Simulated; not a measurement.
# Pb2V2O6, PBE +U: a self-consistent calculation at fixed positions

Program: an electronic-structure code (development build), plane waves with its own PAW datasets. The cell matches entry 4004043 of the Crystallography Open Database, at 0.995 times its volume per atom.

## Input

Lengths are in Å, energies in eV and positions fractional. Keys for the starting density, mixing and convergence are left out.

```yaml
crystal:
  lattice:
    - [3.80067226, 3.80067226, 0.0]
    - [0.0, 3.80067226, 4.69012227]
    - [3.80067226, 0.0, 4.69012227]
  atoms:
    - { symbol: Pb, position: [0.0, 0.0, 0.0] }
    - { symbol: Pb, position: [0.5, 0.5, 0.5] }
    - { symbol: V, position: [0.2163, 0.2837, 0.2837] }
    - { symbol: V, position: [0.7163, 0.7837, 0.7837] }
    - { symbol: O, position: [0.3949, 0.1051, 0.1051] }
    - { symbol: O, position: [0.8949, 0.6051, 0.6051] }
    - { symbol: O, position: [0.40425, 0.59575, 0.09575] }
    - { symbol: O, position: [0.90425, 0.09575, 0.59575] }
    - { symbol: O, position: [0.40425, 0.09575, 0.59575] }
    - { symbol: O, position: [0.90425, 0.59575, 0.09575] }
kpoints:
  mp_grid: { grid: [4, 4, 4], shift: [0.0, 0.5, 0.5] }
magnetization:
  spin_polarized: true
scf:
  occupations: { method: fermi_dirac }
hamiltonian:
  pseudopotentials: { kind: paw }
  xc: pbe
  hubbard:
    projectors: all-electron-ortho-atomic
    sites: [{ species: V, l: d, u: 3.62, j: 0.78 }]
total_charge: 2
basis:
  ecutwfc: 420
```

## Result

- Free energy: -33060.4903 eV per cell, -3306.0490 eV per atom (its zero depends on the PAW datasets)
- Energy extrapolated to zero smearing: -33060.4813 eV per cell
- Valence electrons: 88
- k-points at the start of the run: 11
- Spin: collinear
- Total spin moment of the cell: about 0.0 μB

Electrons near each atom are the smooth valence density's integral over a sphere (radii in Å: Pb 1.40, V 1.40, O 0.95). The spheres may overlap, only waves up to 11 Å⁻¹ are summed, and the values aren't ionic charges. The spin moments are the program's own, from other spheres that don't overlap.

| Atom | Electrons | Spin moment, μB |
|---|---|---|
| Pb 1 | 11.78 | 0.00 |
| Pb 2 | 11.78 | 0.00 |
| V 3 | 13.08 | 0.03 |
| V 4 | 13.08 | 0.03 |
| O 5 | 5.59 | -0.01 |
| O 6 | 5.59 | -0.01 |
| O 7 | 5.63 | -0.01 |
| O 8 | 5.63 | -0.01 |
| O 9 | 5.63 | -0.01 |
| O 10 | 5.63 | -0.01 |

Long-wave Fourier components of the smooth valence density, as its integral over the cell times exp(-iG·r), in electrons:

| h k l | d, Å | Re | Im |
|---|---|---|---|
| 0 1 1 | 4.690 | -3.11 | 17.9 |
| 1 0 1 | 3.801 | -10.2 | 0.00 |
| 1 1 0 | 3.801 | -10.2 | 0.00 |
| 1 0 -1 | 2.953 | 27.1 | -1.92 |
| 1 1 2 | 2.953 | 27.1 | 1.92 |
| 1 -1 0 | 2.953 | 27.1 | -1.92 |
| 1 2 1 | 2.953 | 27.1 | 1.92 |
| 0 1 -1 | 2.688 | 19.7 | 0.00 |
| 2 1 1 | 2.688 | 19.7 | 0.00 |
| 0 2 2 | 2.345 | 2.68 | -23.2 |
| 0 0 2 | 2.332 | 5.92 | -15.2 |
| 0 2 0 | 2.332 | 5.92 | -15.2 |
| 2 0 0 | 2.332 | 5.92 | 15.2 |
| 2 2 2 | 2.332 | 5.92 | -15.2 |

This state isn't known to be the ground state.
